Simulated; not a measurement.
# HfCr, PBE: a self-consistent calculation at fixed positions

Program: an electronic-structure code (development build), plane waves with its own PAW datasets. The system is an isolated atom, molecule or cluster in a periodic box.

## Input

Lengths are in Å, energies in eV and positions fractional. Keys for the starting density, mixing and convergence are left out.

```yaml
crystal:
  lattice:
    - [11.39176, 0.0, 0.0]
    - [0.0, 11.894581, 0.0]
    - [0.0, 0.0, 11.50598]
  atoms:
    - { symbol: Hf, position: [0.391578172, 0.357417095, 0.610985038], spin: 2.0 }
    - { symbol: Cr, position: [0.608421828, 0.642582905, 0.389014962], spin: -6.0 }
kpoints:
  mp_grid: { grid: [1, 1, 1], shift: [0.0, 0.0, 0.0] }
magnetization:
  spin_polarized: true
scf:
  occupations: { method: gaussian, width: 0.1767 }
hamiltonian:
  pseudopotentials: { kind: paw }
  xc: pbe
basis:
  ecutwfc: 420
```

## Result

- Free energy: -19088.6646 eV per cell, -9544.3323 eV per atom (its zero depends on the PAW datasets)
- Energy extrapolated to zero smearing: -19088.6590 eV per cell
- Valence electrons: 40
- k-points at the start of the run: 1
- Spin: collinear
- Total spin moment of the cell: about -4.0 μB

Electrons near each atom are the smooth valence density's integral over a sphere (radii in Å: Hf 1.40, Cr 1.40). The spheres may overlap, only waves up to 11 Å⁻¹ are summed, and the values aren't ionic charges. The spin moments are the program's own, from other spheres that don't overlap.

| Atom | Electrons | Spin moment, μB |
|---|---|---|
| Hf 1 | 23.68 | 1.82 |
| Cr 2 | 12.77 | -5.64 |

Long-wave Fourier components of the smooth valence density, as its integral over the cell times exp(-iG·r), in electrons:

| h k l | d, Å | Re | Im |
|---|---|---|---|
| 0 1 0 | 11.895 | -24.2 | -9.01 |
| 0 0 1 | 11.506 | -29.6 | 7.40 |
| 1 0 0 | 11.392 | -29.9 | -7.25 |
| 0 1 1 | 8.270 | 36.6 | 2.20 |
| 0 1 -1 | 8.270 | -0.81 | 11.1 |
| 1 1 0 | 8.227 | -0.20 | 11.1 |
| 1 -1 0 | 8.227 | 36.5 | -2.37 |
| 1 0 1 | 8.095 | 37.2 | -0.18 |
| 1 0 -1 | 8.095 | 7.14 | 10.9 |
| 1 1 1 | 6.692 | -23.0 | -8.28 |
| 1 1 -1 | 6.692 | 23.4 | -8.21 |
| 1 -1 1 | 6.692 | -22.1 | 8.50 |
| 1 -1 -1 | 6.692 | -32.0 | -4.99 |
| 0 2 0 | 5.947 | -7.69 | 10.2 |

This state isn't known to be the ground state.
